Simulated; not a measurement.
# CdTm, a composed functional: a self-consistent calculation at fixed positions

Program: an electronic-structure code (development build), plane waves with its own PAW datasets. The cell matches entry 1524774 of the Crystallography Open Database, at 1.050 times its volume per atom.

## Input

Lengths are in Å, energies in eV and positions fractional. Keys for the starting density, mixing and convergence are left out.

```yaml
crystal:
  lattice:
    - [3.704439, 0.0, 0.0]
    - [0.0, 3.704439, 0.0]
    - [0.0, 0.0, 3.704439]
  atoms:
    - { symbol: Cd, position: [0.0, 0.0, 0.0] }
    - { symbol: Tm, position: [0.5, 0.5, 0.5] }
kpoints:
  mp_grid: { grid: [5, 5, 5], shift: [0.5, 0.5, 0.5] }
magnetization:
  spin_polarized: false
scf:
  occupations: { method: fermi_dirac }
  lower_state_search: "off"
hamiltonian:
  pseudopotentials: { kind: paw }
  xc: { exchange: { pbe: 0.56, slater: 0.44 }, correlation: pbe }
basis:
  ecutwfc: 420
```

## Result

- Free energy: -20946.3003 eV per cell, -10473.1501 eV per atom (its zero depends on the PAW datasets)
- Energy extrapolated to zero smearing: -20946.1084 eV per cell
- Valence electrons: 43
- k-points at the start of the run: 10
- Spin: not polarised

Electrons near each atom are the smooth valence density's integral over a sphere (radii in Å: Cd 1.40, Tm 1.40). The spheres may overlap, only waves up to 11 Å⁻¹ are summed, and the values aren't ionic charges.

| Atom | Electrons |
|---|---|
| Cd 1 | 18.85 |
| Tm 2 | 20.91 |

Long-wave Fourier components of the smooth valence density, as its integral over the cell times exp(-iG·r), in electrons:

| h k l | d, Å | Re | Im |
|---|---|---|---|
| 0 0 1 | 3.704 | -2.29 | 0.00 |
| 0 1 0 | 3.704 | -2.29 | 0.00 |
| 1 0 0 | 3.704 | -2.29 | 0.00 |
| 0 1 1 | 2.619 | 26.6 | 0.00 |
| 0 1 -1 | 2.619 | 26.6 | 0.00 |
| 1 0 1 | 2.619 | 26.6 | 0.00 |
| 1 0 -1 | 2.619 | 26.6 | 0.00 |
| 1 1 0 | 2.619 | 26.6 | 0.00 |
| 1 -1 0 | 2.619 | 26.6 | 0.00 |
| 1 1 1 | 2.139 | -2.57 | 0.00 |
| 1 1 -1 | 2.139 | -2.57 | 0.00 |
| 1 -1 1 | 2.139 | -2.57 | 0.00 |
| 1 -1 -1 | 2.139 | -2.57 | 0.00 |
| 0 0 2 | 1.852 | 19.1 | 0.00 |

This state isn't known to be the ground state.
